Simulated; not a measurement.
# Mn4Dy2Si4, a composed functional: a self-consistent calculation at fixed positions

Program: an electronic-structure code (development build), plane waves with its own PAW datasets. The cell is strained, with displaced atoms. It was generated, and needn't be a real material.

## Input

Lengths are in Å, energies in eV and positions fractional. Keys for the starting density, mixing and convergence are left out.

```yaml
crystal:
  lattice:
    - [-1.948211, 2.010291, 5.302359]
    - [4.064872, 0.018392, 0.056286]
    - [0.036785, 7.892777, 0.069457]
  atoms:
    - { symbol: Mn, position: [0.483585, 0.214036, 0.6367] }
    - { symbol: Mn, position: [0.491757, 0.26112, 0.092907] }
    - { symbol: Mn, position: [0.494829, 0.738905, 0.853811] }
    - { symbol: Mn, position: [0.530604, 0.77787, 0.337621] }
    - { symbol: Dy, position: [0.009568, 0.974515, 0.013372] }
    - { symbol: Dy, position: [0.049494, 0.014668, 0.513454] }
    - { symbol: Si, position: [0.813892, 0.435252, 0.295243] }
    - { symbol: Si, position: [0.768143, 0.401543, 0.800457] }
    - { symbol: Si, position: [0.258874, 0.607987, 0.181425] }
    - { symbol: Si, position: [0.253161, 0.572689, 0.668528] }
kpoints:
  mp_grid: { grid: [4, 5, 3], shift: [0.5, 0.0, 0.0] }
magnetization:
  spin_polarized: false
scf:
  occupations: { method: fermi_dirac }
  lower_state_search: "off"
hamiltonian:
  pseudopotentials: { kind: paw }
  xc: { exchange: rpw86, correlation: lyp }
basis:
  ecutwfc: 420
```

## Result

- Free energy: -39607.0397 eV per cell, -3960.7040 eV per atom (its zero depends on the PAW datasets)
- Energy extrapolated to zero smearing: -39606.4473 eV per cell
- Valence electrons: 116
- k-points at the start of the run: 30
- Spin: not polarised

Electrons near each atom are the smooth valence density's integral over a sphere (radii in Å: Mn 1.40, Dy 1.40, Si 1.40). The spheres may overlap, only waves up to 11 Å⁻¹ are summed, and the values aren't ionic charges.

| Atom | Electrons |
|---|---|
| Mn 1 | 14.68 |
| Mn 2 | 14.73 |
| Mn 3 | 14.71 |
| Mn 4 | 14.58 |
| Dy 5 | 17.93 |
| Dy 6 | 17.94 |
| Si 7 | 3.52 |
| Si 8 | 3.70 |
| Si 9 | 3.88 |
| Si 10 | 3.78 |

Long-wave Fourier components of the smooth valence density, as the integral over the cell of the density times exp(-iG·r), in electrons:

| h k l | d, Å | Re | Im |
|---|---|---|---|
| 0 0 1 | 7.356 | 3.58 | 1.93 |
| 1 0 1 | 5.316 | 0.12 | 0.38 |
| 1 0 0 | 5.311 | -18.7 | -6.37 |
| 0 1 0 | 3.831 | 25.7 | 1.31 |
| 1 -1 0 | 3.760 | 24.7 | -5.67 |
| 1 0 2 | 3.720 | 23.4 | -10.4 |
| 1 0 -1 | 3.714 | -5.70 | 5.05 |
| 0 0 2 | 3.678 | 17.8 | -6.42 |
| 0 1 1 | 3.594 | -0.17 | 2.44 |
| 1 -1 1 | 3.539 | 5.17 | -2.67 |
| 0 1 -1 | 3.231 | -7.05 | 2.05 |
| 1 -1 -1 | 3.185 | -0.81 | -0.02 |
| 2 0 1 | 2.849 | 1.64 | 8.95 |
| 0 1 2 | 2.843 | -11.2 | -13.1 |

This state isn't known to be the ground state. Spin polarisation was switched off, and a magnetic state may lie much lower.
